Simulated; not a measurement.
# S8Ag2Tl6, a composed functional: a self-consistent calculation at fixed positions

Program: an electronic-structure code (development build), plane waves with its own PAW datasets. The cell is a slab in vacuum. It was generated, and needn't be a real material.

## Input

Lengths are in Å, energies in eV and positions fractional. Keys for the starting density, mixing and convergence are left out.

```yaml
crystal:
  lattice:
    - [6.73214, 0.0, 0.0]
    - [-2.153271, 6.228563, 0.0]
    - [0.0, 0.0, 26.14597117]
  atoms:
    - { symbol: S, position: [0.247687, 0.254429, 0.32509789] }
    - { symbol: S, position: [0.739114, 0.744689, 0.53274156] }
    - { symbol: S, position: [0.248026, 0.572933, 0.46408793] }
    - { symbol: S, position: [0.7392, 0.105595, 0.66743795] }
    - { symbol: S, position: [0.760654, 0.743669, 0.39253743] }
    - { symbol: S, position: [0.251428, 0.253083, 0.60413095] }
    - { symbol: S, position: [0.591954, 0.282035, 0.45540813] }
    - { symbol: S, position: [0.084042, 0.765026, 0.67490211] }
    - { symbol: Ag, position: [0.598335, 0.614611, 0.46370635] }
    - { symbol: Ag, position: [0.086981, 0.054092, 0.66641503] }
    - { symbol: Tl, position: [0.817868, 0.328701, 0.36283881] }
    - { symbol: Tl, position: [0.298096, 0.785174, 0.56144887] }
    - { symbol: Tl, position: [0.283827, 0.817909, 0.367208] }
    - { symbol: Tl, position: [0.853986, 0.368601, 0.56869565] }
    - { symbol: Tl, position: [0.111728, 0.108936, 0.46009337] }
    - { symbol: Tl, position: [0.582561, 0.565533, 0.66840614] }
kpoints:
  mp_grid: { grid: [3, 3, 1], shift: [0.0, 0.5, 0.0] }
magnetization:
  spin_polarized: false
scf:
  occupations: { method: fermi_dirac }
  lower_state_search: "off"
hamiltonian:
  pseudopotentials: { kind: paw }
  xc: { exchange: { slater: 0.11, rpw86: 0.89 }, correlation: pbe }
efield:
  axis: 3
  dipole_correction: true
  amplitude: -0.289
basis:
  ecutwfc: 420
```

## Result

- Free energy: -91336.9393 eV per cell, -5708.5587 eV per atom (its zero depends on the PAW datasets)
- Energy extrapolated to zero smearing: -91336.6642 eV per cell
- Valence electrons: 164
- k-points at the start of the run: 5
- Spin: not polarised

Electrons near each atom are the smooth valence density's integral over a sphere (radii in Å: S 1.32, Ag 1.40, Tl 1.40). The spheres may overlap, only waves up to 11 Å⁻¹ are summed, and the values aren't ionic charges.

| Atom | Electrons |
|---|---|
| S 1 | 4.89 |
| S 2 | 5.38 |
| S 3 | 5.26 |
| S 4 | 5.04 |
| S 5 | 5.24 |
| S 6 | 5.29 |
| S 7 | 5.27 |
| S 8 | 5.76 |
| Ag 9 | 18.84 |
| Ag 10 | 18.74 |
| Tl 11 | 11.10 |
| Tl 12 | 11.13 |
| Tl 13 | 11.10 |
| Tl 14 | 11.11 |
| Tl 15 | 11.12 |
| Tl 16 | 11.10 |

Long-wave Fourier components of the smooth valence density, as its integral over the cell times exp(-iG·r), in electrons:

| h k l | d, Å | Re | Im |
|---|---|---|---|
| 0 0 1 | 26.146 | -122 | 14.4 |
| 0 0 2 | 13.073 | 34.1 | -7.74 |
| 0 0 3 | 8.715 | 27.2 | -15.1 |
| 0 0 4 | 6.537 | -25.9 | 29.0 |
| 1 0 0 | 6.363 | 5.11 | -3.00 |
| 0 1 0 | 6.229 | -5.51 | 5.09 |
| 1 0 1 | 6.182 | 2.06 | 9.45 |
| 1 0 -1 | 6.182 | -0.85 | -9.69 |
| 0 1 1 | 6.059 | 8.85 | 2.48 |
| 0 1 -1 | 6.059 | 10.1 | -16.9 |
| 1 0 2 | 5.721 | -16.3 | -5.90 |
| 1 0 -2 | 5.721 | -7.46 | 17.8 |
| 0 1 2 | 5.623 | -19.1 | 1.13 |
| 0 1 -2 | 5.623 | -14.1 | 21.0 |

This state isn't known to be the ground state.
